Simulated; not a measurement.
# Ni10Lu2, a composed functional: a self-consistent calculation at fixed positions

Program: an electronic-structure code (development build), plane waves with its own PAW datasets. The cell is a slab in vacuum. It was generated, and needn't be a real material.

## Input

Lengths are in Å, energies in eV and positions fractional. Keys for the starting density, mixing and convergence are left out.

```yaml
crystal:
  lattice:
    - [4.614218, 0.0, 0.0]
    - [2.220972, 4.128455, 0.0]
    - [0.0, 0.0, 22.91638453]
  atoms:
    - { symbol: Ni, position: [0.328724, 0.333138, 0.46937149] }
    - { symbol: Ni, position: [0.346564, 0.353305, 0.62381437] }
    - { symbol: Ni, position: [0.685083, 0.64884, 0.46289028] }
    - { symbol: Ni, position: [0.750691, 0.627355, 0.62908634] }
    - { symbol: Lu, position: [0.984683, 0.058219, 0.47014179] }
    - { symbol: Lu, position: [0.072986, 0.99982, 0.62555234] }
    - { symbol: Ni, position: [0.490706, 0.517542, 0.37540279] }
    - { symbol: Ni, position: [0.508224, 0.534369, 0.53063907] }
    - { symbol: Ni, position: [0.507003, 0.953908, 0.37091366] }
    - { symbol: Ni, position: [0.593501, 0.992765, 0.53648992] }
    - { symbol: Ni, position: [0.973586, 0.561832, 0.38469721] }
    - { symbol: Ni, position: [0.033228, 0.50285, 0.5464992] }
kpoints:
  mp_grid: { grid: [5, 4, 1], shift: [0.5, 0.0, 0.0] }
magnetization:
  spin_polarized: false
scf:
  occupations: { method: fermi_dirac }
  lower_state_search: "off"
hamiltonian:
  pseudopotentials: { kind: paw }
  xc: { exchange: r2scan, correlation: pbesol }
efield:
  axis: 3
  dipole_correction: true
basis:
  ecutwfc: 500
```

## Result

- Free energy: -88001.8002 eV per cell, -7333.4834 eV per atom (its zero depends on the PAW datasets)
- Energy extrapolated to zero smearing: -88001.5451 eV per cell
- Valence electrons: 230
- k-points at the start of the run: 11
- Spin: not polarised

Electrons near each atom are the smooth valence density's integral over a sphere (radii in Å: Ni 1.38, Lu 1.40). The spheres may overlap, only waves up to 11 Å⁻¹ are summed, and the values aren't ionic charges.

| Atom | Electrons |
|---|---|
| Ni 1 | 18.57 |
| Ni 2 | 17.86 |
| Ni 3 | 18.80 |
| Ni 4 | 17.77 |
| Lu 5 | 23.22 |
| Lu 6 | 22.99 |
| Ni 7 | 17.84 |
| Ni 8 | 18.79 |
| Ni 9 | 17.86 |
| Ni 10 | 18.39 |
| Ni 11 | 18.04 |
| Ni 12 | 18.53 |

Long-wave Fourier components of the smooth valence density, as its integral over the cell times exp(-iG·r), in electrons:

| h k l | d, Å | Re | Im |
|---|---|---|---|
| 0 0 1 | 22.916 | -192 | 6.12 |
| 0 0 2 | 11.458 | 102 | -7.44 |
| 0 0 3 | 7.639 | -9.59 | 2.98 |
| 0 0 4 | 5.729 | -37.7 | 3.94 |
| 0 0 5 | 4.583 | 26.0 | -8.59 |
| 0 1 0 | 4.128 | -28.2 | 6.84 |
| 1 0 0 | 4.064 | -12.9 | 4.95 |
| 0 1 1 | 4.063 | 30.8 | 1.93 |
| 0 1 -1 | 4.063 | 17.0 | -9.02 |
| 1 0 1 | 4.001 | 15.7 | 10.3 |
| 1 0 -1 | 4.001 | 5.02 | -21.3 |
| 1 1 0 | 3.992 | -22.4 | -4.09 |
| 1 1 1 | 3.933 | 17.1 | 8.14 |
| 1 1 -1 | 3.933 | 19.1 | -4.28 |

This state isn't known to be the ground state.
